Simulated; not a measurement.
# CoO3Ca2, a composed functional: a self-consistent calculation at fixed positions

Program: an electronic-structure code (development build), plane waves with its own PAW datasets. The cell is strained, with displaced atoms. It was generated, and needn't be a real material.

## Input

Lengths are in Å, energies in eV and positions fractional. Keys for the starting density, mixing and convergence are left out.

```yaml
crystal:
  lattice:
    - [2.309417, 2.26733, -0.025712]
    - [2.382863, -2.345218, -0.008887]
    - [1.567221, 0.014883, -10.49556]
  atoms:
    - { symbol: Co, position: [0.680951, 0.717381, 0.497551], spin: 3.0 }
    - { symbol: O, position: [0.161176, 0.171322, 0.503945], spin: 0.0 }
    - { symbol: O, position: [0.885995, 0.844198, 0.327607], spin: 0.0 }
    - { symbol: Ca, position: [0.344366, 0.218688, 0.267997], spin: 0.0 }
    - { symbol: Ca, position: [0.193356, 0.230117, 0.707832], spin: 0.0 }
    - { symbol: O, position: [0.695818, 0.646071, 0.660942], spin: 0.0 }
kpoints:
  mp_grid: { grid: [3, 3, 1], shift: [0, 0, 0] }
magnetization:
  spin_polarized: true
scf:
  occupations: { method: fermi_dirac, width: 0.0122 }
hamiltonian:
  pseudopotentials: { kind: paw }
  xc: { exchange: pbesol, correlation: pbesol, exx: { coeff: 0.104 } }
basis:
  ecutwfc: 420
```

## Result

The hybrid ran on the mesh above. Its free energy and density were then corrected to a 6×5×2 mesh, by adding the change that a PBEsol run showed between the two meshes.

- Free energy: -10377.0778 eV per cell, -1729.5130 eV per atom (its zero depends on the PAW datasets)
- Valence electrons: 55
- k-points at the start of the run: 5
- Spin: collinear
- Total spin moment of the cell: about 2.5 μB

Electrons near each atom are the smooth valence density's integral over a sphere (radii in Å: Co 1.39, O 0.95, Ca 1.40). The spheres may overlap, only waves up to 11 Å⁻¹ are summed, and the values aren't ionic charges. The spin moments are the program's own, from other spheres that don't overlap.

| Atom | Electrons | Spin moment, μB |
|---|---|---|
| Co 1 | 17.11 | 2.40 |
| O 2 | 5.58 | 0.27 |
| O 3 | 5.74 | 0.08 |
| Ca 4 | 8.84 | 0.00 |
| Ca 5 | 8.81 | 0.00 |
| O 6 | 5.79 | 0.11 |

Long-wave Fourier components of the smooth valence density, as its integral over the cell times exp(-iG·r), in electrons:

| h k l | d, Å | Re | Im |
|---|---|---|---|
| 0 0 1 | 10.483 | -31.9 | -0.59 |
| 0 0 2 | 5.242 | 0.61 | -2.45 |
| 0 0 3 | 3.494 | -1.39 | 2.42 |
| 0 1 0 | 3.324 | 1.35 | 4.28 |
| 0 1 1 | 3.270 | 0.82 | -15.2 |
| 1 0 0 | 3.215 | -2.14 | 4.72 |
| 1 0 1 | 3.176 | 1.62 | -8.48 |
| 0 1 -1 | 3.076 | -0.15 | -4.70 |
| 1 0 -1 | 2.981 | 2.14 | -9.88 |
| 0 1 2 | 2.952 | -4.26 | 18.8 |
| 1 0 2 | 2.890 | -3.44 | 14.8 |
| 0 1 -2 | 2.682 | -0.29 | 9.73 |
| 0 0 4 | 2.621 | 18.8 | 1.96 |
| 1 0 -2 | 2.612 | -1.96 | 9.86 |

This state isn't known to be the ground state.
